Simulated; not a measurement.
# Sr4N2, r2SCAN0: a self-consistent calculation at fixed positions

Program: an electronic-structure code (development build), plane waves with its own PAW datasets. The cell is strained, with displaced atoms. It was generated, and needn't be a real material.

## Input

Lengths are in Å, energies in eV and positions fractional. Keys for the starting density, mixing and convergence are left out.

```yaml
crystal:
  lattice:
    - [5.595933, 3.251545, 0.023146]
    - [-1.878366, 3.274157, 0.03825]
    - [-1.884945, 1.16424, 6.436431]
  atoms:
    - { symbol: Sr, position: [0.158983, 0.562067, 0.787384] }
    - { symbol: Sr, position: [0.618657, 0.101496, 0.812273] }
    - { symbol: Sr, position: [0.376491, 0.892744, 0.181007] }
    - { symbol: Sr, position: [0.910908, 0.450879, 0.214272] }
    - { symbol: "N", position: [0.993728, 0.007986, 0.970701] }
    - { symbol: "N", position: [0.519357, 0.511992, 0.948791] }
kpoints:
  mp_grid: { grid: [2, 3, 2], shift: [0, 0, 0] }
magnetization:
  spin_polarized: false
scf:
  occupations: { method: fermi_dirac }
hamiltonian:
  pseudopotentials: { kind: paw }
  xc: r2scan0
basis:
  ecutwfc: 500
```

## Result

The hybrid ran on the mesh above. Its free energy and density were then corrected to a 3×5×3 mesh, by adding the change that an r2SCAN run showed between the two meshes.

- Free energy: -14990.3473 eV per cell, -2498.3912 eV per atom (its zero depends on the PAW datasets)
- Valence electrons: 50
- k-points at the start of the run: 8
- Spin: not polarised

Electrons near each atom are the smooth valence density's integral over a sphere (radii in Å: Sr 1.40, N 1.02). The spheres may overlap, only waves up to 11 Å⁻¹ are summed, and the values aren't ionic charges.

| Atom | Electrons |
|---|---|
| Sr 1 | 8.21 |
| Sr 2 | 8.43 |
| Sr 3 | 8.12 |
| Sr 4 | 8.13 |
| N 5 | 4.80 |
| N 6 | 4.91 |

Long-wave Fourier components of the smooth valence density, as the integral over the cell of the density times exp(-iG·r), in electrons:

| h k l | d, Å | Re | Im |
|---|---|---|---|
| 0 0 1 | 6.420 | 19.6 | 2.71 |
| 1 0 0 | 6.390 | -0.48 | -1.88 |
| 1 0 -1 | 4.938 | -1.92 | 3.02 |
| 1 0 1 | 4.207 | -1.31 | -2.71 |
| 0 1 1 | 3.641 | 3.75 | 0.25 |
| 0 1 0 | 3.601 | -1.62 | 0.64 |
| 1 -1 -1 | 3.215 | 6.47 | -1.98 |
| 1 1 0 | 3.211 | 2.07 | 0.31 |
| 0 0 2 | 3.210 | -8.93 | 3.58 |
| 2 0 0 | 3.195 | 8.26 | -0.74 |
| 1 1 1 | 3.115 | -11.2 | 3.05 |
| 1 0 -2 | 3.071 | 1.45 | 2.90 |
| 1 -1 0 | 3.068 | -10.7 | 1.72 |
| 2 0 -1 | 3.061 | -10.2 | 1.47 |

This state isn't known to be the ground state.
